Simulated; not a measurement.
# DyRu2Si2, r2SCAN: a self-consistent calculation at fixed positions

Program: an electronic-structure code (development build), plane waves with its own PAW datasets. The cell is strained, with displaced atoms. It was generated, and needn't be a real material.

## Input

Lengths are in Å, energies in eV and positions fractional. Keys for the starting density, mixing and convergence are left out.

```yaml
crystal:
  lattice:
    - [0.067688, 4.222405, -0.037725]
    - [4.216809, 0.067688, 0.03098]
    - [2.107001, 2.187968, -4.737478]
  atoms:
    - { symbol: Dy, position: [0.040835, 0.997888, 0.980541], spin: 5.0 }
    - { symbol: Ru, position: [0.757771, 0.238847, 0.487762], spin: 2.0 }
    - { symbol: Ru, position: [0.247794, 0.786155, 0.49266], spin: 2.0 }
    - { symbol: Si, position: [0.353633, 0.352229, 0.288103] }
    - { symbol: Si, position: [0.64711, 0.654836, 0.710847] }
kpoints:
  mp_grid: { grid: [5, 5, 4], shift: [0.5, 0.5, 0.5] }
magnetization:
  spin_polarized: true
scf:
  occupations: { method: gaussian, width: 0.0186 }
hamiltonian:
  pseudopotentials: { kind: paw }
  xc: r2scan
basis:
  ecutwfc: 500
```

## Result

- Free energy: -23681.8065 eV per cell, -4736.3613 eV per atom (its zero depends on the PAW datasets)
- Energy extrapolated to zero smearing: -23681.8061 eV per cell
- Valence electrons: 60
- k-points at the start of the run: 50
- Spin: collinear
- Total spin moment of the cell: about 4.9 μB

Electrons near each atom are the smooth valence density's integral over a sphere (radii in Å: Dy 1.40, Ru 1.40, Si 1.40). The spheres may overlap, only waves up to 11 Å⁻¹ are summed, and the values aren't ionic charges. The spin moments are the program's own, from other spheres that don't overlap.

| Atom | Electrons | Spin moment, μB |
|---|---|---|
| Dy 1 | 17.73 | 4.82 |
| Ru 2 | 15.62 | 0.02 |
| Ru 3 | 15.64 | 0.01 |
| Si 4 | 4.16 | 0.00 |
| Si 5 | 4.00 | 0.00 |

Long-wave Fourier components of the smooth valence density, as its integral over the cell times exp(-iG·r), in electrons:

| h k l | d, Å | Re | Im |
|---|---|---|---|
| 0 0 1 | 4.733 | -11.2 | 0.36 |
| 1 0 1 | 3.881 | 11.8 | -2.00 |
| 0 1 0 | 3.872 | 16.0 | -0.03 |
| 0 1 1 | 3.829 | 8.17 | 2.10 |
| 1 0 0 | 3.829 | 12.6 | -3.73 |
| 1 1 1 | 3.032 | -4.69 | -0.90 |
| 1 -1 0 | 2.935 | -4.78 | -4.43 |
| 1 1 2 | 2.555 | 27.0 | 0.44 |
| 1 1 0 | 2.550 | 26.4 | -4.19 |
| 1 0 2 | 2.550 | 12.2 | -0.13 |
| 0 1 -1 | 2.545 | 9.91 | -0.92 |
| 1 -1 1 | 2.521 | 26.2 | 0.33 |
| 0 1 2 | 2.508 | 14.4 | 2.88 |
| 1 0 -1 | 2.505 | 10.4 | -3.96 |

This state isn't known to be the ground state. An open f shell has many self-consistent states, and a run often ends in a higher one.
